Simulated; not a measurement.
# Au2O2Fe, PBE0: a self-consistent calculation at fixed positions

Program: an electronic-structure code (development build), plane waves with its own PAW datasets. The cell is a known structure type with other elements put in, at an estimated volume. It was generated, and needn't be a real material.

## Input

Lengths are in Å, energies in eV and positions fractional. Keys for the starting density, mixing and convergence are left out.

```yaml
crystal:
  lattice:
    - [2.89108477, 0.0, 0.0]
    - [-1.44554188, 2.50375534, 0.0]
    - [-1.44554188, 0.83458545, 7.96505672]
  atoms:
    - { symbol: Au, position: [0.2137, 0.7863, 0.6411] }
    - { symbol: Au, position: [0.7863, 0.2137, 0.3589] }
    - { symbol: O, position: [0.3762, 0.6238, 0.1286] }
    - { symbol: O, position: [0.6238, 0.3762, 0.8714] }
    - { symbol: Fe, position: [0.0, 0.0, 0.0], spin: 4.0 }
kpoints:
  mp_grid: { grid: [7, 7, 3], shift: [0, 0, 0] }
magnetization:
  spin_polarized: true
scf:
  occupations: { method: fermi_dirac, width: 0.0297 }
hamiltonian:
  pseudopotentials: { kind: paw }
  xc: pbe0
basis:
  ecutwfc: 420
```

## Result

- Free energy: -31910.0449 eV per cell, -6382.0090 eV per atom (its zero depends on the PAW datasets)
- Energy extrapolated to zero smearing: -31910.0446 eV per cell
- Valence electrons: 66
- k-points at the start of the run: 44
- Spin: collinear
- Total spin moment of the cell: about 4.8 μB

Electrons near each atom are the smooth valence density's integral over a sphere (radii in Å: Au 1.40, O 0.95, Fe 1.40). The spheres may overlap, only waves up to 11 Å⁻¹ are summed, and the values aren't ionic charges. The spin moments are the program's own, from other spheres that don't overlap.

| Atom | Electrons | Spin moment, μB |
|---|---|---|
| Au 1 | 17.88 | -0.02 |
| Au 2 | 17.88 | -0.02 |
| O 3 | 5.81 | 0.28 |
| O 4 | 5.81 | 0.28 |
| Fe 5 | 16.36 | 3.94 |

Long-wave Fourier components of the smooth valence density, as its integral over the cell times exp(-iG·r), in electrons:

| h k l | d, Å | Re | Im |
|---|---|---|---|
| 0 0 1 | 7.965 | 0.67 | 0.00 |
| 0 0 2 | 3.982 | 6.69 | 0.00 |
| 0 0 3 | 2.655 | 22.7 | 0.00 |
| 0 1 0 | 2.490 | 8.80 | 0.00 |
| 1 0 0 | 2.490 | 8.80 | 0.00 |
| 1 -1 -1 | 2.490 | 8.80 | 0.00 |
| 0 1 1 | 2.450 | -7.16 | 0.00 |
| 1 0 -1 | 2.450 | -7.16 | 0.00 |
| 1 -1 0 | 2.450 | -7.15 | 0.00 |
| 0 1 -1 | 2.309 | 12.9 | 0.00 |
| 1 -1 -2 | 2.309 | 12.9 | 0.00 |
| 1 0 1 | 2.309 | 12.9 | 0.00 |
| 0 1 2 | 2.218 | 29.4 | 0.00 |
| 1 0 -2 | 2.218 | 29.4 | 0.00 |

This state isn't known to be the ground state. A hybrid can settle in a wrong state on a partly filled d or f shell, so these values are doubtful.
